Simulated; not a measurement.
# K2As2F12, PBE: a self-consistent calculation at fixed positions

Program: an electronic-structure code (development build), plane waves with its own PAW datasets. The cell is a slab in vacuum. It was generated, and needn't be a real material.

## Input

Lengths are in Å, energies in eV and positions fractional. Keys for the starting density, mixing and convergence are left out.

```yaml
crystal:
  lattice:
    - [5.037778, 0.0, 0.0]
    - [0.659512, -4.996185, 0.0]
    - [0.0, 0.0, 24.12527448]
  atoms:
    - { symbol: K, position: [0.631878, 0.366682, 0.47597358] }
    - { symbol: K, position: [0.783302, 0.223606, 0.67956363] }
    - { symbol: As, position: [0.058912, 0.939719, 0.37673782] }
    - { symbol: As, position: [0.202712, 0.790237, 0.57757938] }
    - { symbol: F, position: [0.868639, 0.82355, 0.4283766] }
    - { symbol: F, position: [0.024305, 0.675735, 0.63558152] }
    - { symbol: F, position: [0.788281, 0.185182, 0.35732245] }
    - { symbol: F, position: [0.934135, 0.0253, 0.56103526] }
    - { symbol: F, position: [0.168958, 0.176212, 0.42101393] }
    - { symbol: F, position: [0.315649, 0.026905, 0.62502622] }
    - { symbol: F, position: [0.240567, 0.059165, 0.32043637] }
    - { symbol: F, position: [0.39504, 0.910249, 0.52420627] }
    - { symbol: F, position: [0.339033, 0.701332, 0.39133649] }
    - { symbol: F, position: [0.485204, 0.560218, 0.59565764] }
    - { symbol: F, position: [0.944978, 0.706387, 0.32954275] }
    - { symbol: F, position: [0.103214, 0.555744, 0.53217728] }
kpoints:
  mp_grid: { grid: [4, 4, 1], shift: [0.0, 0.0, 0.0] }
magnetization:
  spin_polarized: false
scf:
  occupations: { method: fermi_dirac }
hamiltonian:
  pseudopotentials: { kind: paw }
  xc: pbe
basis:
  ecutwfc: 420
efield:
  axis: 3
  dipole_correction: true
```

## Result

- Free energy: -22490.3546 eV per cell, -1405.6472 eV per atom (its zero depends on the PAW datasets)
- Energy extrapolated to zero smearing: -22490.2866 eV per cell
- Valence electrons: 132
- k-points at the start of the run: 10
- Spin: not polarised

Electrons near each atom are the smooth valence density's integral over a sphere (radii in Å: K 1.40, As 1.40, F 0.96). The spheres may overlap, only waves up to 11 Å⁻¹ are summed, and the values aren't ionic charges.

| Atom | Electrons |
|---|---|
| K 1 | 7.78 |
| K 2 | 7.77 |
| As 3 | 16.94 |
| As 4 | 16.93 |
| F 5 | 6.78 |
| F 6 | 6.74 |
| F 7 | 6.70 |
| F 8 | 6.76 |
| F 9 | 6.76 |
| F 10 | 6.74 |
| F 11 | 6.66 |
| F 12 | 6.73 |
| F 13 | 6.73 |
| F 14 | 6.75 |
| F 15 | 6.67 |
| F 16 | 6.75 |

Long-wave Fourier components of the smooth valence density, as its integral over the cell times exp(-iG·r), in electrons:

| h k l | d, Å | Re | Im |
|---|---|---|---|
| 0 0 1 | 24.125 | -100 | -6.41 |
| 0 0 2 | 12.063 | 30.5 | 4.59 |
| 0 0 3 | 8.042 | 26.7 | 6.32 |
| 0 0 4 | 6.031 | -41.2 | -18.1 |
| 0 1 0 | 4.996 | 24.7 | 20.3 |
| 1 0 0 | 4.995 | 27.0 | -21.4 |
| 0 1 1 | 4.892 | -16.8 | -29.5 |
| 0 1 -1 | 4.892 | -16.4 | -7.36 |
| 1 0 1 | 4.891 | -18.0 | 8.36 |
| 1 0 -1 | 4.891 | -17.5 | 29.4 |
| 0 0 5 | 4.825 | 23.5 | 21.3 |
| 0 1 2 | 4.616 | 5.12 | 24.8 |
| 0 1 -2 | 4.616 | -7.22 | -1.49 |
| 1 0 2 | 4.615 | -8.62 | 1.83 |

This state isn't known to be the ground state.
